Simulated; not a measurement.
# Ba6N4Ge4, a composed functional: a self-consistent calculation at fixed positions

Program: an electronic-structure code (development build), plane waves with its own PAW datasets. The cell is strained, with displaced atoms. It was generated, and needn't be a real material.

## Input

Lengths are in Å, energies in eV and positions fractional. Keys for the starting density, mixing and convergence are left out.

```yaml
crystal:
  lattice:
    - [9.314324, -0.111626, 0.070626]
    - [-0.046957, 3.937505, -0.055159]
    - [-3.852691, -0.079635, 8.959809]
  atoms:
    - { symbol: Ba, position: [0.006994, 0.242839, 0.165928] }
    - { symbol: Ba, position: [0.966699, 0.752883, 0.820409] }
    - { symbol: "N", position: [0.074508, 0.26165, 0.684042] }
    - { symbol: "N", position: [0.928705, 0.734302, 0.335684] }
    - { symbol: "N", position: [0.189432, 0.223096, 0.991691] }
    - { symbol: "N", position: [0.824176, 0.732135, 0.004123] }
    - { symbol: Ge, position: [0.256556, 0.293989, 0.875315] }
    - { symbol: Ge, position: [0.754089, 0.7612, 0.139212] }
    - { symbol: Ge, position: [0.42048, 0.241853, 0.434325] }
    - { symbol: Ge, position: [0.573787, 0.754463, 0.554953] }
    - { symbol: Ba, position: [0.599551, 0.227183, 0.839757] }
    - { symbol: Ba, position: [0.390308, 0.805636, 0.159957] }
    - { symbol: Ba, position: [0.812995, 0.255484, 0.438951] }
    - { symbol: Ba, position: [0.164478, 0.717554, 0.554456] }
kpoints:
  mp_grid: { grid: [2, 5, 2], shift: [0.5, 0.5, 0.5] }
magnetization:
  spin_polarized: false
scf:
  occupations: { method: gaussian, width: 0.0133 }
  lower_state_search: "off"
hamiltonian:
  pseudopotentials: { kind: paw }
  xc: { exchange: r2scan, correlation: pbesol }
basis:
  ecutwfc: 500
```

## Result

- Free energy: -54631.9578 eV per cell, -3902.2827 eV per atom (its zero depends on the PAW datasets)
- Energy extrapolated to zero smearing: -54631.9577 eV per cell
- Valence electrons: 136
- k-points at the start of the run: 10
- Spin: not polarised

Electrons near each atom are the smooth valence density's integral over a sphere (radii in Å: Ba 1.40, N 1.02, Ge 1.40). The spheres may overlap, only waves up to 11 Å⁻¹ are summed, and the values aren't ionic charges.

| Atom | Electrons |
|---|---|
| Ba 1 | 7.51 |
| Ba 2 | 7.50 |
| N 3 | 4.87 |
| N 4 | 4.89 |
| N 5 | 5.30 |
| N 6 | 5.09 |
| Ge 7 | 14.46 |
| Ge 8 | 13.92 |
| Ge 9 | 13.08 |
| Ge 10 | 13.08 |
| Ba 11 | 7.41 |
| Ba 12 | 7.45 |
| Ba 13 | 7.48 |
| Ba 14 | 7.54 |

Long-wave Fourier components of the smooth valence density, as its integral over the cell times exp(-iG·r), in electrons:

| h k l | d, Å | Re | Im |
|---|---|---|---|
| 0 0 1 | 8.986 | -0.47 | -1.27 |
| 1 0 0 | 8.581 | 0.05 | 0.87 |
| 1 0 -1 | 7.933 | 1.28 | -1.41 |
| 1 0 1 | 5.268 | 28.3 | -0.51 |
| 1 0 -2 | 4.824 | -27.9 | 0.07 |
| 2 0 -1 | 4.635 | -47.0 | 1.39 |
| 0 0 2 | 4.493 | 16.0 | 1.88 |
| 2 0 0 | 4.291 | -3.02 | 3.37 |
| 2 0 -2 | 3.967 | 8.23 | -0.56 |
| 0 1 0 | 3.936 | -0.25 | -0.01 |
| 0 1 -1 | 3.642 | -10.2 | 2.17 |
| 1 -1 0 | 3.623 | 26.3 | 0.89 |
| 0 1 1 | 3.569 | 11.2 | -5.40 |
| 1 -1 -1 | 3.534 | 18.0 | 0.08 |

This state isn't known to be the ground state.
